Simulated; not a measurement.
# Pd4Ce2In2, PBE: a self-consistent calculation at fixed positions

Program: an electronic-structure code (development build), plane waves with its own PAW datasets. The cell is strained, with displaced atoms. It was generated, and needn't be a real material.

## Input

Lengths are in Å, energies in eV and positions fractional. Keys for the starting density, mixing and convergence are left out.

```yaml
crystal:
  lattice:
    - [2.269478, 3.943367, 0.011002]
    - [-2.268356, 3.942719, 0.007032]
    - [0.00789, 0.020696, 9.008486]
  atoms:
    - { symbol: Pd, position: [0.349946, 0.303003, 0.576743] }
    - { symbol: Pd, position: [0.64518, 0.700061, 0.075724] }
    - { symbol: Pd, position: [0.34773, 0.333388, 0.911244] }
    - { symbol: Pd, position: [0.645626, 0.678254, 0.414966] }
    - { symbol: Ce, position: [0.315454, 0.3318, 0.239293] }
    - { symbol: Ce, position: [0.638135, 0.6737, 0.75374] }
    - { symbol: In, position: [0.000964, 0.986983, 0.997599] }
    - { symbol: In, position: [0.990914, 0.992247, 0.514256] }
kpoints:
  mp_grid: { grid: [5, 5, 2], shift: [0.5, 0.5, 0.5] }
magnetization:
  spin_polarized: true
scf:
  occupations: { method: cold, width: 0.165 }
hamiltonian:
  pseudopotentials: { kind: paw }
  xc: pbe
basis:
  ecutwfc: 420
```

## Result

- Free energy: -52243.4278 eV per cell, -6530.4285 eV per atom (its zero depends on the PAW datasets)
- Energy extrapolated to zero smearing: -52243.4123 eV per cell
- Valence electrons: 122
- k-points at the start of the run: 25
- Spin: collinear
- Total spin moment of the cell: about 1.1 μB

Electrons near each atom are the smooth valence density's integral over a sphere (radii in Å: Pd 1.40, Ce 1.40, In 1.40). The spheres may overlap, only waves up to 11 Å⁻¹ are summed, and the values aren't ionic charges. The spin moments are the program's own, from other spheres that don't overlap.

| Atom | Electrons | Spin moment, μB |
|---|---|---|
| Pd 1 | 17.44 | -0.01 |
| Pd 2 | 17.47 | -0.01 |
| Pd 3 | 17.45 | -0.01 |
| Pd 4 | 17.37 | -0.01 |
| Ce 5 | 9.36 | 0.53 |
| Ce 6 | 9.40 | 0.43 |
| In 7 | 11.73 | 0.00 |
| In 8 | 11.68 | 0.00 |

Long-wave Fourier components of the smooth valence density, as its integral over the cell times exp(-iG·r), in electrons:

| h k l | d, Å | Re | Im |
|---|---|---|---|
| 0 0 1 | 9.008 | 0.85 | 1.73 |
| 0 0 2 | 4.504 | 35.2 | -0.10 |
| 1 1 0 | 3.943 | -15.9 | 0.93 |
| 1 0 0 | 3.934 | -21.6 | -1.14 |
| 0 1 0 | 3.933 | -9.68 | 1.89 |
| 1 1 1 | 3.618 | -12.0 | 3.22 |
| 1 0 1 | 3.610 | 10.8 | -0.62 |
| 1 1 -1 | 3.606 | 12.5 | -1.24 |
| 0 1 1 | 3.605 | 12.5 | 2.74 |
| 0 1 -1 | 3.603 | -13.9 | 1.97 |
| 1 0 -1 | 3.600 | -10.8 | 0.15 |
| 0 0 3 | 3.003 | -1.58 | 2.24 |
| 1 1 2 | 2.974 | 7.45 | 2.48 |
| 1 0 2 | 2.968 | 4.76 | -0.57 |

This state isn't known to be the ground state. An open f shell has many self-consistent states, and a run often ends in a higher one.
